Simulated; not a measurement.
# PtTiRe2Ga2Si2, r2SCAN: a self-consistent calculation at fixed positions

Program: an electronic-structure code (development build), plane waves with its own PAW datasets. The cell is a stack of two films. It was generated, and needn't be a real material.

## Input

Lengths are in Å, energies in eV and positions fractional. Keys for the starting density, mixing and convergence are left out.

```yaml
crystal:
  lattice:
    - [3.399494, 0.08493, 0.122848]
    - [0.08493, 3.18867, 0.030707]
    - [0.466403, 0.11658, 12.51073]
  atoms:
    - { symbol: Pt, position: [0.798923, 0.719767, 0.197513] }
    - { symbol: Ti, position: [0.289423, 0.241198, 0.066473] }
    - { symbol: Re, position: [0.42128, 0.102964, 0.553998] }
    - { symbol: Re, position: [0.908731, 0.587728, 0.914139] }
    - { symbol: Ga, position: [0.906331, 0.590467, 0.677163] }
    - { symbol: Ga, position: [0.426712, 0.08428, 0.78741] }
    - { symbol: Si, position: [0.42949, 0.062855, 0.341812] }
    - { symbol: Si, position: [0.906994, 0.595268, 0.453387] }
kpoints:
  mp_grid: { grid: [5, 6, 2], shift: [0.5, 0.5, 0.5] }
magnetization:
  spin_polarized: false
scf:
  occupations: { method: fermi_dirac }
  lower_state_search: "off"
hamiltonian:
  pseudopotentials: { kind: paw }
  xc: r2scan
basis:
  ecutwfc: 500
```

## Result

- Free energy: -45660.7340 eV per cell, -5707.5917 eV per atom (its zero depends on the PAW datasets)
- Energy extrapolated to zero smearing: -45660.6770 eV per cell
- Valence electrons: 94
- k-points at the start of the run: 30
- Spin: not polarised

Electrons near each atom are the smooth valence density's integral over a sphere (radii in Å: Pt 1.40, Ti 1.40, Re 1.40, Ga 1.40, Si 1.40). The spheres may overlap, only waves up to 11 Å⁻¹ are summed, and the values aren't ionic charges.

| Atom | Electrons |
|---|---|
| Pt 1 | 16.97 |
| Ti 2 | 10.71 |
| Re 3 | 13.63 |
| Re 4 | 13.33 |
| Ga 5 | 12.21 |
| Ga 6 | 12.15 |
| Si 7 | 3.32 |
| Si 8 | 3.52 |

Long-wave Fourier components of the smooth valence density, as its integral over the cell times exp(-iG·r), in electrons:

| h k l | d, Å | Re | Im |
|---|---|---|---|
| 0 0 1 | 12.484 | 6.80 | 10.5 |
| 0 0 2 | 6.242 | -5.71 | -13.9 |
| 0 0 3 | 4.162 | -10.7 | 7.07 |
| 1 0 0 | 3.389 | 0.61 | 5.69 |
| 1 0 1 | 3.333 | 13.4 | -0.56 |
| 1 0 -1 | 3.212 | 1.81 | 3.08 |
| 0 1 0 | 3.185 | -1.91 | 3.55 |
| 0 0 4 | 3.121 | 2.02 | 4.03 |
| 0 1 1 | 3.098 | -0.51 | 2.29 |
| 0 1 -1 | 3.075 | -14.0 | 1.20 |
| 1 0 2 | 3.074 | -1.72 | -12.9 |
| 1 0 -2 | 2.892 | -3.20 | -12.0 |
| 0 1 2 | 2.856 | 0.73 | -12.0 |
| 0 1 -2 | 2.819 | -0.21 | -13.7 |

This state isn't known to be the ground state.
